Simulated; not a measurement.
# SiNa2P4K4B, PBE: a self-consistent calculation at fixed positions

Program: an electronic-structure code (development build), plane waves with its own PAW datasets. The cell is a crystal's, with a point defect. It was generated, and needn't be a real material.

## Input

Lengths are in Å, energies in eV and positions fractional. Keys for the starting density, mixing and convergence are left out.

```yaml
crystal:
  lattice:
    - [-0.099844, 4.97806, 0.032854]
    - [6.479885, -2.61437, -0.082527]
    - [-0.006057, 2.422197, -10.379981]
  atoms:
    - { symbol: Si, position: [0.497742, 0.998534, 0.000388] }
    - { symbol: Na, position: [0.299806, 0.46604, 0.866442] }
    - { symbol: Na, position: [0.699821, 0.539403, 0.133782] }
    - { symbol: P, position: [0.461841, 0.306504, 0.373728] }
    - { symbol: P, position: [0.534091, 0.693944, 0.626233] }
    - { symbol: K, position: [0.011282, 0.850072, 0.817897] }
    - { symbol: K, position: [0.980436, 0.145058, 0.180308] }
    - { symbol: B, position: [0.500444, 0.500218, 0.500326] }
    - { symbol: P, position: [0.338639, 0.759647, 0.088952] }
    - { symbol: P, position: [0.660836, 0.236453, 0.9078] }
    - { symbol: K, position: [0.173677, 0.766529, 0.413711] }
    - { symbol: K, position: [0.821301, 0.236767, 0.593365] }
kpoints:
  mp_grid: { grid: [4, 3, 2], shift: [0.0, 0.5, 0.5] }
magnetization:
  spin_polarized: false
scf:
  occupations: { method: fermi_dirac }
  lower_state_search: "off"
hamiltonian:
  pseudopotentials: { kind: paw }
  xc: pbe
total_charge: 2
basis:
  ecutwfc: 420
```

## Result

- Free energy: -12947.9738 eV per cell, -1078.9978 eV per atom (its zero depends on the PAW datasets)
- Energy extrapolated to zero smearing: -12947.8902 eV per cell
- Valence electrons: 79
- k-points at the start of the run: 12
- Spin: not polarised

Electrons near each atom are the smooth valence density's integral over a sphere (radii in Å: Si 1.40, Na 1.40, P 1.39, K 1.40, B 1.15). The spheres may overlap, only waves up to 11 Å⁻¹ are summed, and the values aren't ionic charges.

| Atom | Electrons |
|---|---|
| Si 1 | 4.53 |
| Na 2 | 8.23 |
| Na 3 | 8.23 |
| P 4 | 4.48 |
| P 5 | 4.49 |
| K 6 | 7.81 |
| K 7 | 7.80 |
| B 8 | 2.91 |
| P 9 | 4.87 |
| P 10 | 4.84 |
| K 11 | 7.80 |
| K 12 | 7.81 |

Long-wave Fourier components of the smooth valence density, as its integral over the cell times exp(-iG·r), in electrons:

| h k l | d, Å | Re | Im |
|---|---|---|---|
| 0 0 1 | 10.395 | 6.44 | 0.43 |
| 0 1 0 | 6.426 | -7.15 | 0.44 |
| 0 1 1 | 5.501 | -1.41 | -0.10 |
| 0 1 -1 | 5.432 | 0.66 | 0.25 |
| 0 0 2 | 5.197 | 3.18 | -0.32 |
| 1 -1 0 | 4.603 | 0.87 | 0.03 |
| 1 -1 1 | 4.570 | 0.26 | 0.07 |
| 1 0 0 | 4.478 | 0.10 | 0.32 |
| 1 0 1 | 4.466 | 0.11 | 0.22 |
| 0 1 2 | 4.069 | -7.06 | 0.37 |
| 0 1 -2 | 4.013 | 2.09 | 0.51 |
| 1 -1 -1 | 3.922 | 11.5 | 0.95 |
| 1 -1 2 | 3.861 | -3.11 | -0.10 |
| 1 0 -1 | 3.832 | -3.38 | 0.13 |

This state isn't known to be the ground state.
